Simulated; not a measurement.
# K2B2As2, r2SCAN: a self-consistent calculation at fixed positions

Program: an electronic-structure code (development build), plane waves with its own PAW datasets. The cell is a known structure type with other elements put in, then strained and with its atoms displaced. It was generated, and needn't be a real material.

## Input

Lengths are in Å, energies in eV and positions fractional. Keys for the starting density, mixing and convergence are left out.

```yaml
crystal:
  lattice:
    - [3.974354, -0.051743, 0.00488]
    - [-2.031987, 3.535109, -0.021679]
    - [0.011431, -0.052037, 9.641439]
  atoms:
    - { symbol: K, position: [0.942382, 0.942056, 0.985002] }
    - { symbol: K, position: [0.995855, 0.000358, 0.498189] }
    - { symbol: B, position: [0.303102, 0.668425, 0.771233] }
    - { symbol: B, position: [0.615633, 0.300028, 0.26673] }
    - { symbol: As, position: [0.294298, 0.64206, 0.282067] }
    - { symbol: As, position: [0.638877, 0.363925, 0.747913] }
kpoints:
  mp_grid: { grid: [5, 5, 2], shift: [0.5, 0.5, 0.0] }
magnetization:
  spin_polarized: false
scf:
  occupations: { method: fermi_dirac }
  lower_state_search: "off"
hamiltonian:
  pseudopotentials: { kind: paw }
  xc: r2scan
basis:
  ecutwfc: 500
```

## Result

- Free energy: -13124.7236 eV per cell, -2187.4539 eV per atom (its zero depends on the PAW datasets)
- Energy extrapolated to zero smearing: -13124.6577 eV per cell
- Valence electrons: 54
- k-points at the start of the run: 26
- Spin: not polarised

Electrons near each atom are the smooth valence density's integral over a sphere (radii in Å: K 1.40, B 1.15, As 1.40). The spheres may overlap, only waves up to 11 Å⁻¹ are summed, and the values aren't ionic charges.

| Atom | Electrons |
|---|---|
| K 1 | 7.89 |
| K 2 | 7.92 |
| B 3 | 2.36 |
| B 4 | 2.34 |
| As 5 | 14.01 |
| As 6 | 14.03 |

Long-wave Fourier components of the smooth valence density, as its integral over the cell times exp(-iG·r), in electrons:

| h k l | d, Å | Re | Im |
|---|---|---|---|
| 0 0 1 | 9.641 | -3.02 | 0.97 |
| 0 0 2 | 4.821 | -14.7 | 7.11 |
| 0 1 0 | 3.508 | -4.49 | 2.17 |
| 1 -1 0 | 3.496 | 1.48 | -2.03 |
| 1 0 0 | 3.420 | -0.94 | -0.47 |
| 0 1 -1 | 3.308 | -12.3 | 1.06 |
| 1 -1 1 | 3.295 | 17.8 | 2.95 |
| 0 1 1 | 3.285 | 14.2 | 0.44 |
| 1 -1 -1 | 3.279 | -15.4 | -5.85 |
| 1 0 -1 | 3.227 | 16.2 | 6.31 |
| 1 0 1 | 3.220 | -15.5 | 0.43 |
| 0 0 3 | 3.214 | 5.92 | -0.45 |
| 0 1 -2 | 2.851 | 25.6 | 3.68 |
| 1 -1 2 | 2.840 | 14.0 | 1.13 |

This state isn't known to be the ground state.
